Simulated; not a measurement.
# TiO, r2SCAN +U: a self-consistent calculation at fixed positions

Program: an electronic-structure code (development build), plane waves with its own PAW datasets. The cell is a known structure type with other elements put in, at an estimated volume. It was generated, and needn't be a real material.

## Input

Lengths are in Å, energies in eV and positions fractional. Keys for the starting density, mixing and convergence are left out.

```yaml
crystal:
  lattice:
    - [0.0, 2.23781335, 2.23781335]
    - [2.23781335, 0.0, 2.23781335]
    - [2.23781335, 2.23781335, 0.0]
  atoms:
    - { symbol: Ti, position: [0.0, 0.0, 0.0], spin: -0.7 }
    - { symbol: O, position: [0.5, 0.5, 0.5], spin: 0.6 }
kpoints:
  mp_grid: { grid: [7, 7, 7], shift: [0.0, 0.0, 0.0] }
magnetization:
  spin_polarized: true
scf:
  occupations: { method: gaussian, width: 0.0566 }
hamiltonian:
  pseudopotentials: { kind: paw }
  xc: r2scan
  hubbard:
    projectors: all-electron-ortho-atomic
    sites: [{ species: Ti, l: d, u_eff: 3.6 }]
basis:
  ecutwfc: 500
```

## Result

- Free energy: -3073.3538 eV per cell, -1536.6769 eV per atom (its zero depends on the PAW datasets)
- Valence electrons: 18
- Spin: collinear
- Total spin moment of the cell: about -2.0 μB

Electrons near each atom are the smooth valence density's integral over a sphere (radii in Å: Ti 1.40, O 0.95). The spheres may overlap, only waves up to 11 Å⁻¹ are summed, and the values aren't ionic charges. The spin moments are the program's own, from other spheres that don't overlap.

| Atom | Electrons | Spin moment, μB |
|---|---|---|
| Ti 1 | 11.00 | -1.45 |
| O 2 | 5.79 | -0.07 |

Eigenvalues of the Hubbard occupation matrices (spin up; spin down):

- Ti 1 3d: 0.04 0.04 0.04 0.11 0.11; 0.08 0.12 0.12 0.98 0.98

Long-wave Fourier components of the smooth valence density, as its integral over the cell times exp(-iG·r), in electrons:

| h k l | d, Å | Re | Im |
|---|---|---|---|
| 0 0 1 | 2.584 | 2.51 | 0.00 |
| 0 1 0 | 2.584 | 2.43 | 0.00 |
| 1 0 0 | 2.584 | 2.43 | 0.00 |
| 1 1 1 | 2.584 | 2.43 | 0.00 |
| 0 1 1 | 2.238 | 9.19 | 0.00 |
| 1 0 1 | 2.238 | 9.19 | 0.00 |
| 1 1 0 | 2.238 | 9.19 | 0.00 |
| 0 1 -1 | 1.582 | 5.54 | 0.00 |
| 1 0 -1 | 1.582 | 5.54 | 0.00 |
| 1 1 2 | 1.582 | 5.54 | 0.00 |
| 1 2 1 | 1.582 | 5.30 | 0.00 |
| 1 -1 0 | 1.582 | 5.30 | 0.00 |
| 2 1 1 | 1.582 | 5.30 | 0.00 |
| 0 1 2 | 1.349 | 1.01 | 0.00 |

This state isn't known to be the ground state.
